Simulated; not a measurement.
# SnHfPd, r2SCAN: a self-consistent calculation at fixed positions

Program: an electronic-structure code (development build), plane waves with its own PAW datasets. The cell is disordered. It was generated, and needn't be a real material.

## Input

Lengths are in Å, energies in eV and positions fractional. Keys for the starting density, mixing and convergence are left out.

```yaml
crystal:
  lattice:
    - [4.35146, -0.436015, 0.27636]
    - [0.009245, 3.876357, -0.341896]
    - [0.45323, -0.087843, 4.01449]
  atoms:
    - { symbol: Sn, position: [0.43529, 0.905379, 0.009629] }
    - { symbol: Hf, position: [0.856526, 0.479781, 0.188114] }
    - { symbol: Pd, position: [0.073521, 0.0449, 0.604683] }
kpoints:
  mp_grid: { grid: [4, 5, 5], shift: [0.5, 0.0, 0.0] }
magnetization:
  spin_polarized: false
scf:
  occupations: { method: fermi_dirac }
  lower_state_search: "off"
hamiltonian:
  pseudopotentials: { kind: paw }
  xc: r2scan
basis:
  ecutwfc: 500
```

## Result

- Free energy: -28757.7021 eV per cell, -9585.9007 eV per atom (its zero depends on the PAW datasets)
- Energy extrapolated to zero smearing: -28757.6772 eV per cell
- Valence electrons: 58
- k-points at the start of the run: 50
- Spin: not polarised

Electrons near each atom are the smooth valence density's integral over a sphere (radii in Å: Sn 1.40, Hf 1.40, Pd 1.40). The spheres may overlap, only waves up to 11 Å⁻¹ are summed, and the values aren't ionic charges.

| Atom | Electrons |
|---|---|
| Sn 1 | 12.48 |
| Hf 2 | 23.82 |
| Pd 3 | 17.42 |

Long-wave Fourier components of the smooth valence density, as the integral over the cell of the density times exp(-iG·r), in electrons:

| h k l | d, Å | Re | Im |
|---|---|---|---|
| 1 0 0 | 4.298 | 16.3 | 5.75 |
| 0 0 1 | 3.961 | 6.66 | -10.7 |
| 0 1 0 | 3.854 | 1.64 | -0.83 |
| 1 0 1 | 3.190 | 3.81 | 3.17 |
| 1 -1 0 | 2.999 | -8.92 | -12.6 |
| 0 1 -1 | 2.900 | -8.72 | -15.6 |
| 1 1 0 | 2.755 | -4.45 | -27.5 |
| 1 0 -1 | 2.697 | -25.0 | 8.66 |
| 0 1 1 | 2.643 | -7.74 | 25.8 |
| 1 -1 1 | 2.643 | -28.4 | 15.7 |
| 1 1 1 | 2.307 | -19.0 | 5.96 |
| 1 1 -1 | 2.220 | -3.21 | -15.4 |
| 1 -1 -1 | 2.200 | -8.22 | -15.7 |
| 2 0 0 | 2.149 | 5.84 | 10.4 |

This state isn't known to be the ground state.
